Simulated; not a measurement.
# Mn2Au2Te2Ag, PBE: a self-consistent calculation at fixed positions

Program: an electronic-structure code (development build), plane waves with its own PAW datasets. The cell is a crystal's, with a point defect. It was generated, and needn't be a real material.

## Input

Lengths are in Å, energies in eV and positions fractional. Keys for the starting density, mixing and convergence are left out.

```yaml
crystal:
  lattice:
    - [4.441764, -0.032, -0.077282]
    - [-0.032, 4.432509, -0.034604]
    - [-0.13862, -0.062069, 8.025926]
  atoms:
    - { symbol: Mn, position: [0.971213, 0.055677, 0.034807] }
    - { symbol: Mn, position: [0.490574, 0.52346, 0.016252] }
    - { symbol: Au, position: [0.491882, 0.992955, 0.641749] }
    - { symbol: Au, position: [0.048242, 0.476272, 0.366166] }
    - { symbol: Te, position: [0.506826, 0.025058, 0.164551] }
    - { symbol: Te, position: [0.939451, 0.452107, 0.80708] }
    - { symbol: Ag, position: [0.515388, 0.539035, 0.545034] }
kpoints:
  mp_grid: { grid: [4, 4, 3], shift: [0.0, 0.5, 0.5] }
magnetization:
  spin_polarized: false
scf:
  occupations: { method: cold, width: 0.018 }
  lower_state_search: "off"
hamiltonian:
  pseudopotentials: { kind: paw }
  xc: pbe
basis:
  ecutwfc: 420
```

## Result

- Free energy: -55639.8825 eV per cell, -7948.5546 eV per atom (its zero depends on the PAW datasets)
- Energy extrapolated to zero smearing: -55639.8824 eV per cell
- Valence electrons: 119
- k-points at the start of the run: 24
- Spin: not polarised

Electrons near each atom are the smooth valence density's integral over a sphere (radii in Å: Mn 1.40, Au 1.40, Te 1.40, Ag 1.40). The spheres may overlap, only waves up to 11 Å⁻¹ are summed, and the values aren't ionic charges.

| Atom | Electrons |
|---|---|
| Mn 1 | 14.51 |
| Mn 2 | 14.38 |
| Au 3 | 18.12 |
| Au 4 | 17.72 |
| Te 5 | 14.34 |
| Te 6 | 14.07 |
| Ag 7 | 18.66 |

Long-wave Fourier components of the smooth valence density, as its integral over the cell times exp(-iG·r), in electrons:

| h k l | d, Å | Re | Im |
|---|---|---|---|
| 0 0 1 | 8.021 | 0.45 | 2.14 |
| 1 0 0 | 4.439 | -17.1 | 2.77 |
| 0 1 0 | 4.432 | -15.0 | -5.76 |
| 0 0 2 | 4.011 | 16.6 | -17.8 |
| 1 0 -1 | 3.943 | 17.6 | 12.0 |
| 0 1 -1 | 3.905 | 17.4 | -3.28 |
| 0 1 1 | 3.853 | 13.0 | -10.3 |
| 1 0 1 | 3.828 | 5.27 | -1.79 |
| 1 -1 0 | 3.160 | -10.1 | 13.0 |
| 1 1 0 | 3.113 | -7.76 | -10.5 |
| 1 0 -2 | 3.029 | -14.8 | -41.5 |
| 0 1 -2 | 2.998 | -13.5 | 36.1 |
| 1 -1 -1 | 2.954 | 8.66 | 2.77 |
| 0 1 2 | 2.950 | -7.05 | -28.4 |

This state isn't known to be the ground state.
